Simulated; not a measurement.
# Si2Er2Al, PBE: a self-consistent calculation at fixed positions

Program: an electronic-structure code (development build), plane waves with its own PAW datasets. The cell matches entry 1526750 of the Crystallography Open Database, at 0.992 times its volume per atom.

## Input

Lengths are in Å, energies in eV and positions fractional. Keys for the starting density, mixing and convergence are left out.

```yaml
crystal:
  lattice:
    - [0.0, 0.0, 4.000619]
    - [4.253463, -2.852099, 2.00031]
    - [4.253463, 2.852099, -2.00031]
  atoms:
    - { symbol: Si, position: [0.79, 0.71, 0.29] }
    - { symbol: Si, position: [0.21, 0.29, 0.71] }
    - { symbol: Er, position: [0.5, 0.71218, 0.71218] }
    - { symbol: Er, position: [0.5, 0.28782, 0.28782] }
    - { symbol: Al, position: [0.0, 0.0, 0.0] }
kpoints:
  mp_grid: { grid: [6, 4, 4], shift: [0.0, 0.0, 0.0] }
magnetization:
  spin_polarized: false
scf:
  occupations: { method: fermi_dirac }
  lower_state_search: "off"
hamiltonian:
  pseudopotentials: { kind: paw }
  xc: pbe
basis:
  ecutwfc: 420
```

## Result

- Free energy: -25984.1261 eV per cell, -5196.8252 eV per atom (its zero depends on the PAW datasets)
- Energy extrapolated to zero smearing: -25983.5810 eV per cell
- Valence electrons: 55
- k-points at the start of the run: 34
- Spin: not polarised

Electrons near each atom are the smooth valence density's integral over a sphere (radii in Å: Si 1.40, Er 1.40, Al 1.40). The spheres may overlap, only waves up to 11 Å⁻¹ are summed, and the values aren't ionic charges.

| Atom | Electrons |
|---|---|
| Si 1 | 3.53 |
| Si 2 | 3.53 |
| Er 3 | 20.09 |
| Er 4 | 20.09 |
| Al 5 | 2.19 |

Long-wave Fourier components of the smooth valence density, as its integral over the cell times exp(-iG·r), in electrons:

| h k l | d, Å | Re | Im |
|---|---|---|---|
| 0 0 1 | 4.738 | -8.19 | 0.00 |
| 0 1 0 | 4.738 | -8.19 | 0.00 |
| 0 1 1 | 4.253 | -25.4 | 0.00 |
| 1 0 -1 | 3.620 | 5.16 | 0.00 |
| 1 1 0 | 3.620 | 5.16 | 0.00 |
| 1 0 0 | 3.275 | -29.2 | 0.00 |
| 1 1 -1 | 3.275 | -29.2 | 0.00 |
| 0 1 -1 | 2.852 | 26.8 | 0.00 |
| 1 0 -2 | 2.595 | 23.8 | 0.00 |
| 1 1 1 | 2.595 | 23.8 | 0.00 |
| 1 2 0 | 2.595 | 23.8 | 0.00 |
| 1 -1 -1 | 2.595 | 23.8 | 0.00 |
| 0 1 2 | 2.539 | 16.7 | 0.00 |
| 0 2 1 | 2.539 | 16.7 | 0.00 |

This state isn't known to be the ground state.
